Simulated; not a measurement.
# Cu5Al5, PBE: a self-consistent calculation at fixed positions

Program: an electronic-structure code (development build), plane waves with its own PAW datasets. The cell matches entry 9017528 of the Crystallography Open Database, at 1.015 times its volume per atom.

## Input

Lengths are in Å, energies in eV and positions fractional. Keys for the starting density, mixing and convergence are left out.

```yaml
crystal:
  lattice:
    - [0.0, 4.125102, 0.0]
    - [4.968954, -2.062551, 3.473426]
    - [4.968472, 2.062551, -3.473426]
  atoms:
    - { symbol: Cu, position: [0.0, 0.0, 0.0] }
    - { symbol: Cu, position: [0.016, 0.272, 0.24] }
    - { symbol: Cu, position: [0.984, 0.728, 0.76] }
    - { symbol: Cu, position: [0.337, 0.446, 0.772] }
    - { symbol: Cu, position: [0.663, 0.554, 0.228] }
    - { symbol: Al, position: [0.0, 0.5, 0.5] }
    - { symbol: Al, position: [0.698, 0.853, 0.457] }
    - { symbol: Al, position: [0.302, 0.147, 0.543] }
    - { symbol: Al, position: [0.395, 0.777, 0.987] }
    - { symbol: Al, position: [0.605, 0.223, 0.013] }
kpoints:
  mp_grid: { grid: [5, 3, 3], shift: [0.5, 0.5, 0.5] }
magnetization:
  spin_polarized: false
scf:
  occupations: { method: fermi_dirac, width: 0.0347 }
  lower_state_search: "off"
hamiltonian:
  pseudopotentials: { kind: paw }
  xc: pbe
basis:
  ecutwfc: 420
```

## Result

- Free energy: -35815.5147 eV per cell, -3581.5515 eV per atom (its zero depends on the PAW datasets)
- Energy extrapolated to zero smearing: -35815.5105 eV per cell
- Valence electrons: 110
- k-points at the start of the run: 23
- Spin: not polarised

Electrons near each atom are the smooth valence density's integral over a sphere (radii in Å: Cu 1.40, Al 1.40). The spheres may overlap, only waves up to 11 Å⁻¹ are summed, and the values aren't ionic charges.

| Atom | Electrons |
|---|---|
| Cu 1 | 18.95 |
| Cu 2 | 18.89 |
| Cu 3 | 18.89 |
| Cu 4 | 18.81 |
| Cu 5 | 18.81 |
| Al 6 | 2.30 |
| Al 7 | 2.20 |
| Al 8 | 2.20 |
| Al 9 | 2.26 |
| Al 10 | 2.26 |

Long-wave Fourier components of the smooth valence density, as its integral over the cell times exp(-iG·r), in electrons:

| h k l | d, Å | Re | Im |
|---|---|---|---|
| 0 1 0 | 5.694 | -19.2 | 0.00 |
| 0 0 1 | 5.693 | 22.7 | 0.00 |
| 0 1 1 | 4.969 | -9.41 | 0.00 |
| 1 0 1 | 3.810 | 38.0 | 0.00 |
| 1 -1 0 | 3.810 | 38.0 | 0.00 |
| 1 0 0 | 3.547 | 29.3 | 0.00 |
| 1 -1 1 | 3.547 | 29.3 | 0.00 |
| 0 1 -1 | 3.473 | 31.5 | 0.00 |
| 0 2 1 | 2.990 | 4.81 | 0.00 |
| 0 1 2 | 2.990 | 43.6 | 0.00 |
| 1 1 1 | 2.887 | -39.2 | 0.00 |
| 1 -2 0 | 2.887 | -39.2 | 0.00 |
| 1 0 2 | 2.887 | 5.90 | 0.00 |
| 1 -1 -1 | 2.887 | 5.90 | 0.00 |

This state isn't known to be the ground state.
